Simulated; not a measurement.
# RbTiF4, r2SCAN: a self-consistent calculation at fixed positions

Program: an electronic-structure code (development build), plane waves with its own PAW datasets. The cell is a known structure type with other elements put in, at an estimated volume. It was generated, and needn't be a real material.

## Input

Lengths are in Å, energies in eV and positions fractional. Keys for the starting density, mixing and convergence are left out.

```yaml
crystal:
  lattice:
    - [3.680643, 0.0, 0.0]
    - [0.0, 3.680643, 0.0]
    - [0.0, 0.0, 6.344094]
  atoms:
    - { symbol: Rb, position: [0.5, 0.5, 0.5] }
    - { symbol: Ti, position: [0.0, 0.0, 0.0] }
    - { symbol: F, position: [0.5, 0.0, 0.0] }
    - { symbol: F, position: [0.0, 0.5, 0.0] }
    - { symbol: F, position: [0.0, 0.0, 0.277] }
    - { symbol: F, position: [0.0, 0.0, 0.723] }
kpoints:
  mp_grid: { grid: [5, 5, 3], shift: [0.0, 0.0, 0.5] }
magnetization:
  spin_polarized: false
scf:
  occupations: { method: fermi_dirac, width: 0.0299 }
  lower_state_search: "off"
hamiltonian:
  pseudopotentials: { kind: paw }
  xc: r2scan
basis:
  ecutwfc: 500
```

## Result

- Free energy: -9028.9259 eV per cell, -1504.8210 eV per atom (its zero depends on the PAW datasets)
- Energy extrapolated to zero smearing: -9028.9179 eV per cell
- Valence electrons: 49
- k-points at the start of the run: 12
- Spin: not polarised

Electrons near each atom are the smooth valence density's integral over a sphere (radii in Å: Rb 1.40, Ti 1.40, F 0.96). The spheres may overlap, only waves up to 11 Å⁻¹ are summed, and the values aren't ionic charges.

| Atom | Electrons |
|---|---|
| Rb 1 | 7.45 |
| Ti 2 | 13.53 |
| F 3 | 6.88 |
| F 4 | 6.88 |
| F 5 | 6.83 |
| F 6 | 6.83 |

Long-wave Fourier components of the smooth valence density, as its integral over the cell times exp(-iG·r), in electrons:

| h k l | d, Å | Re | Im |
|---|---|---|---|
| 0 0 1 | 6.344 | 14.2 | 0.00 |
| 0 1 0 | 3.681 | 15.2 | 0.00 |
| 1 0 0 | 3.681 | 15.2 | 0.00 |
| 0 1 1 | 3.184 | 10.1 | 0.00 |
| 0 1 -1 | 3.184 | 10.1 | 0.00 |
| 1 0 1 | 3.184 | 10.1 | 0.00 |
| 1 0 -1 | 3.184 | 10.1 | 0.00 |
| 0 0 2 | 3.172 | 12.7 | 0.00 |
| 1 1 0 | 2.603 | 9.89 | 0.00 |
| 1 -1 0 | 2.603 | 9.89 | 0.00 |
| 1 1 1 | 2.408 | -8.12 | 0.00 |
| 1 1 -1 | 2.408 | -8.12 | 0.00 |
| 1 -1 1 | 2.408 | -8.12 | 0.00 |
| 1 -1 -1 | 2.408 | -8.12 | 0.00 |

This state isn't known to be the ground state.
